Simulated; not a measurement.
# Yb2Zn2Sn2, PBE: a self-consistent calculation at fixed positions

Program: an electronic-structure code (development build), plane waves with its own PAW datasets. The cell matches entry 1527807 of the Crystallography Open Database, at 1.013 times its volume per atom.

## Input

Lengths are in Å, energies in eV and positions fractional. Keys for the starting density, mixing and convergence are left out.

```yaml
crystal:
  lattice:
    - [4.66936617, 0.0, 0.0]
    - [-2.33468309, 4.04378761, 0.0]
    - [0.0, 0.0, 7.50875059]
  atoms:
    - { symbol: Yb, position: [0.0, 0.0, 0.25], spin: 0.39 }
    - { symbol: Yb, position: [0.0, 0.0, 0.75], spin: -0.39 }
    - { symbol: Zn, position: [0.3333, 0.6667, 0.0619], spin: 0.6 }
    - { symbol: Zn, position: [0.6666, 0.3333, 0.5619], spin: 0.6 }
    - { symbol: Sn, position: [0.3333, 0.6667, 0.4778], spin: 0.6 }
    - { symbol: Sn, position: [0.6666, 0.3333, 0.9778], spin: 0.6 }
kpoints:
  mp_grid: { grid: [5, 5, 3], shift: [0.0, 0.0, 0.5] }
magnetization:
  spin_polarized: true
scf:
  occupations: { method: gaussian, width: 0.0254 }
  lower_state_search: "off"
hamiltonian:
  pseudopotentials: { kind: paw }
  xc: pbe
basis:
  ecutwfc: 420
```

## Result

- Free energy: -46279.6051 eV per cell, -7713.2675 eV per atom (its zero depends on the PAW datasets)
- Valence electrons: 100
- Spin: collinear
- Total spin moment of the cell: about -0.1 μB

Electrons near each atom are the smooth valence density's integral over a sphere (radii in Å: Yb 1.40, Zn 1.40, Sn 1.40). The spheres may overlap, only waves up to 11 Å⁻¹ are summed, and the values aren't ionic charges. The spin moments are the program's own, from other spheres that don't overlap.

| Atom | Electrons | Spin moment, μB |
|---|---|---|
| Yb 1 | 22.06 | -0.06 |
| Yb 2 | 22.06 | -0.06 |
| Zn 3 | 11.25 | 0.00 |
| Zn 4 | 11.25 | 0.00 |
| Sn 5 | 12.33 | 0.00 |
| Sn 6 | 12.33 | 0.00 |

Long-wave Fourier components of the smooth valence density, as its integral over the cell times exp(-iG·r), in electrons:

| h k l | d, Å | Re | Im |
|---|---|---|---|
| 1 -1 0 | 4.044 | 18.2 | -0.01 |
| 1 0 0 | 4.044 | 18.2 | -0.01 |
| 0 1 0 | 4.044 | 18.2 | 0.00 |
| 0 0 2 | 3.754 | -4.83 | -7.91 |
| 1 -1 1 | 3.560 | 8.32 | -1.31 |
| 1 -1 -1 | 3.560 | -8.32 | -1.31 |
| 1 0 1 | 3.560 | -8.32 | 1.31 |
| 1 0 -1 | 3.560 | 8.32 | 1.31 |
| 0 1 1 | 3.560 | 8.33 | -1.31 |
| 0 1 -1 | 3.560 | -8.33 | -1.31 |
| 1 -1 2 | 2.751 | -44.1 | 3.53 |
| 1 -1 -2 | 2.751 | -44.1 | -3.54 |
| 1 0 2 | 2.751 | -44.1 | 3.53 |
| 1 0 -2 | 2.751 | -44.1 | -3.54 |

This state isn't known to be the ground state.
